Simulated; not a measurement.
# Au2Ca2Sn2, a composed functional: a self-consistent calculation at fixed positions

Program: an electronic-structure code (development build), plane waves with its own PAW datasets. The cell is a known structure type with other elements put in, then strained and with its atoms displaced. It was generated, and needn't be a real material.

## Input

Lengths are in Å, energies in eV and positions fractional. Keys for the starting density, mixing and convergence are left out.

```yaml
crystal:
  lattice:
    - [2.223919, 3.791437, -0.001213]
    - [-2.276001, 3.821507, -0.006063]
    - [0.008201, -0.007103, 7.561593]
  atoms:
    - { symbol: Au, position: [0.315101, 0.313056, 0.254417] }
    - { symbol: Au, position: [0.667016, 0.647269, 0.753118] }
    - { symbol: Ca, position: [0.991246, 0.982876, 0.021257] }
    - { symbol: Ca, position: [0.02205, 0.921375, 0.486663] }
    - { symbol: Sn, position: [0.296005, 0.319403, 0.767633] }
    - { symbol: Sn, position: [0.696575, 0.642526, 0.27797] }
kpoints:
  mp_grid: { grid: [3, 3, 2], shift: [0, 0, 0] }
magnetization:
  spin_polarized: false
scf:
  occupations: { method: fermi_dirac }
hamiltonian:
  pseudopotentials: { kind: paw }
  xc:
    exchange: hjs_pbesol
    correlation: pbesol
    exx: { coeff: 0.152, omega: 0.255 }
basis:
  ecutwfc: 420
```

## Result

The hybrid ran on the mesh above. Its free energy and density were then corrected to a 5×5×3 mesh, by adding the change that a PBEsol run showed between the two meshes.

- Free energy: -41590.6528 eV per cell, -6931.7755 eV per atom (its zero depends on the PAW datasets)
- Valence electrons: 86
- k-points at the start of the run: 10
- Spin: not polarised

Electrons near each atom are the smooth valence density's integral over a sphere (radii in Å: Au 1.40, Ca 1.40, Sn 1.40). The spheres may overlap, only waves up to 11 Å⁻¹ are summed, and the values aren't ionic charges.

| Atom | Electrons |
|---|---|
| Au 1 | 18.18 |
| Au 2 | 18.11 |
| Ca 3 | 8.52 |
| Ca 4 | 8.58 |
| Sn 5 | 12.57 |
| Sn 6 | 12.68 |

Long-wave Fourier components of the smooth valence density, as its integral over the cell times exp(-iG·r), in electrons:

| h k l | d, Å | Re | Im |
|---|---|---|---|
| 0 0 1 | 7.562 | -1.01 | -1.79 |
| 0 1 0 | 3.897 | -11.6 | 0.99 |
| 1 0 0 | 3.851 | -5.23 | -1.40 |
| 1 1 0 | 3.806 | -14.8 | -1.17 |
| 0 0 2 | 3.781 | -33.4 | 6.18 |
| 0 1 -1 | 3.468 | 8.22 | -1.62 |
| 0 1 1 | 3.460 | -5.75 | -6.25 |
| 1 0 1 | 3.433 | -5.95 | -3.01 |
| 1 0 -1 | 3.430 | 6.48 | 1.57 |
| 1 1 -1 | 3.402 | -7.58 | -0.25 |
| 1 1 1 | 3.397 | 8.59 | 0.96 |
| 0 1 -2 | 2.717 | 27.8 | 8.71 |
| 0 1 2 | 2.710 | 26.6 | 1.98 |
| 1 0 2 | 2.699 | 23.1 | -1.79 |

This state isn't known to be the ground state.
